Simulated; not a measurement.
# LiBC4Si, PBE: a self-consistent calculation at fixed positions

Program: an electronic-structure code (development build), plane waves with its own PAW datasets. The cell is a known structure type with other elements put in, at an estimated volume. It was generated, and needn't be a real material.

## Input

Lengths are in Å, energies in eV and positions fractional. Keys for the starting density, mixing and convergence are left out.

```yaml
crystal:
  lattice:
    - [0.0, 4.391852, 0.0]
    - [4.391852, 0.0, 0.0]
    - [2.195926, 2.195926, -3.398991]
  atoms:
    - { symbol: Li, position: [0.5, 0.5, 0.0] }
    - { symbol: B, position: [0.75, 0.25, 0.5] }
    - { symbol: C, position: [0.283, 0.3984, 0.743] }
    - { symbol: C, position: [0.6016, 0.026, 0.257] }
    - { symbol: C, position: [0.974, 0.8586, 0.743] }
    - { symbol: C, position: [0.1414, 0.717, 0.257] }
    - { symbol: Si, position: [0.0, 0.0, 0.0] }
kpoints:
  mp_grid: { grid: [5, 5, 5], shift: [0.0, 0.0, 0.0] }
magnetization:
  spin_polarized: false
scf:
  occupations: { method: fermi_dirac }
  lower_state_search: "off"
hamiltonian:
  pseudopotentials: { kind: paw }
  xc: pbe
basis:
  ecutwfc: 420
```

## Result

- Free energy: -1981.9522 eV per cell, -283.1360 eV per atom (its zero depends on the PAW datasets)
- Energy extrapolated to zero smearing: -1981.9071 eV per cell
- Valence electrons: 26
- k-points at the start of the run: 21
- Spin: not polarised

Electrons near each atom are the smooth valence density's integral over a sphere (radii in Å: Li 1.40, B 1.15, C 1.06, Si 1.40). The spheres may overlap, only waves up to 11 Å⁻¹ are summed, and the values aren't ionic charges.

| Atom | Electrons |
|---|---|
| Li 1 | 3.63 |
| B 2 | 2.29 |
| C 3 | 3.67 |
| C 4 | 3.67 |
| C 5 | 3.67 |
| C 6 | 3.67 |
| Si 7 | 6.62 |

Long-wave Fourier components of the smooth valence density, as its integral over the cell times exp(-iG·r), in electrons:

| h k l | d, Å | Re | Im |
|---|---|---|---|
| 0 1 0 | 3.689 | 1.32 | 1.06 |
| 0 1 1 | 3.689 | 1.32 | -1.06 |
| 1 0 0 | 3.689 | 1.32 | -1.06 |
| 1 0 1 | 3.689 | 1.32 | 1.06 |
| 0 0 1 | 3.399 | 1.75 | 0.00 |
| 1 1 1 | 3.106 | 1.36 | 0.00 |
| 1 -1 0 | 3.106 | 1.36 | 0.00 |
| 1 1 0 | 2.293 | 2.61 | 5.19 |
| 1 1 2 | 2.293 | 2.61 | -5.19 |
| 1 -1 1 | 2.293 | 2.61 | 5.19 |
| 1 -1 -1 | 2.293 | 2.61 | -5.19 |
| 0 2 1 | 2.196 | -1.42 | 0.00 |
| 2 0 1 | 2.196 | -1.42 | 0.00 |
| 0 1 2 | 2.014 | -2.11 | -1.66 |

This state isn't known to be the ground state.
